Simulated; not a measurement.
# Nb5Ta4Ge4, PBE: a self-consistent calculation at fixed positions

Program: an electronic-structure code (development build), plane waves with its own PAW datasets. The cell is a known structure type with other elements put in, then strained and with its atoms displaced. It was generated, and needn't be a real material.

## Input

Lengths are in Å, energies in eV and positions fractional. Keys for the starting density, mixing and convergence are left out.

```yaml
crystal:
  lattice:
    - [-0.034945, 0.027293, 3.710794]
    - [5.199064, -5.306719, 1.767222]
    - [5.171257, 5.243968, -1.866237]
  atoms:
    - { symbol: Nb, position: [0.029983, 0.986749, 0.989081] }
    - { symbol: Nb, position: [0.361439, 0.934662, 0.685853] }
    - { symbol: Nb, position: [0.279702, 0.327447, 0.92524] }
    - { symbol: Nb, position: [0.613032, 0.045174, 0.318581] }
    - { symbol: Nb, position: [0.646577, 0.681241, 0.082697] }
    - { symbol: Ta, position: [0.044878, 0.313343, 0.51614] }
    - { symbol: Ta, position: [0.352041, 0.49438, 0.289641] }
    - { symbol: Ta, position: [0.897194, 0.702328, 0.474465] }
    - { symbol: Ta, position: [0.581865, 0.504178, 0.707751] }
    - { symbol: Ge, position: [0.257805, 0.814403, 0.312274] }
    - { symbol: Ge, position: [0.025789, 0.686687, 0.823745] }
    - { symbol: Ge, position: [0.720201, 0.180524, 0.692378] }
    - { symbol: Ge, position: [0.925063, 0.322009, 0.175157] }
kpoints:
  mp_grid: { grid: [5, 3, 3], shift: [0.0, 0.5, 0.0] }
magnetization:
  spin_polarized: false
scf:
  occupations: { method: fermi_dirac }
  lower_state_search: "off"
hamiltonian:
  pseudopotentials: { kind: paw }
  xc: pbe
basis:
  ecutwfc: 420
```

## Result

- Free energy: -79668.5952 eV per cell, -6128.3535 eV per atom (its zero depends on the PAW datasets)
- Energy extrapolated to zero smearing: -79668.5047 eV per cell
- Valence electrons: 173
- k-points at the start of the run: 23
- Spin: not polarised

Electrons near each atom are the smooth valence density's integral over a sphere (radii in Å: Nb 1.40, Ta 1.40, Ge 1.40). The spheres may overlap, only waves up to 11 Å⁻¹ are summed, and the values aren't ionic charges.

| Atom | Electrons |
|---|---|
| Nb 1 | 11.48 |
| Nb 2 | 11.45 |
| Nb 3 | 11.54 |
| Nb 4 | 11.44 |
| Nb 5 | 11.62 |
| Ta 6 | 11.70 |
| Ta 7 | 11.95 |
| Ta 8 | 11.81 |
| Ta 9 | 11.84 |
| Ge 10 | 14.21 |
| Ge 11 | 13.87 |
| Ge 12 | 13.93 |
| Ge 13 | 13.88 |

Long-wave Fourier components of the smooth valence density, as its integral over the cell times exp(-iG·r), in electrons:

| h k l | d, Å | Re | Im |
|---|---|---|---|
| 0 1 0 | 7.448 | -8.05 | 3.38 |
| 0 0 1 | 7.361 | -4.03 | -0.14 |
| 0 1 -1 | 5.288 | -6.77 | -1.52 |
| 0 1 1 | 5.184 | 3.46 | 1.30 |
| 0 2 0 | 3.724 | -13.8 | 5.35 |
| 0 0 2 | 3.680 | -20.8 | 2.09 |
| 1 0 0 | 3.517 | 9.89 | -0.90 |
| 1 0 -1 | 3.514 | 11.3 | -3.33 |
| 1 1 -1 | 3.485 | 12.1 | -2.92 |
| 1 1 0 | 3.472 | 6.98 | -1.71 |
| 0 2 -1 | 3.350 | -12.0 | 0.53 |
| 0 1 -2 | 3.326 | 17.5 | -2.39 |
| 0 2 1 | 3.297 | 14.2 | 0.57 |
| 0 1 2 | 3.274 | -15.0 | 1.52 |

This state isn't known to be the ground state.
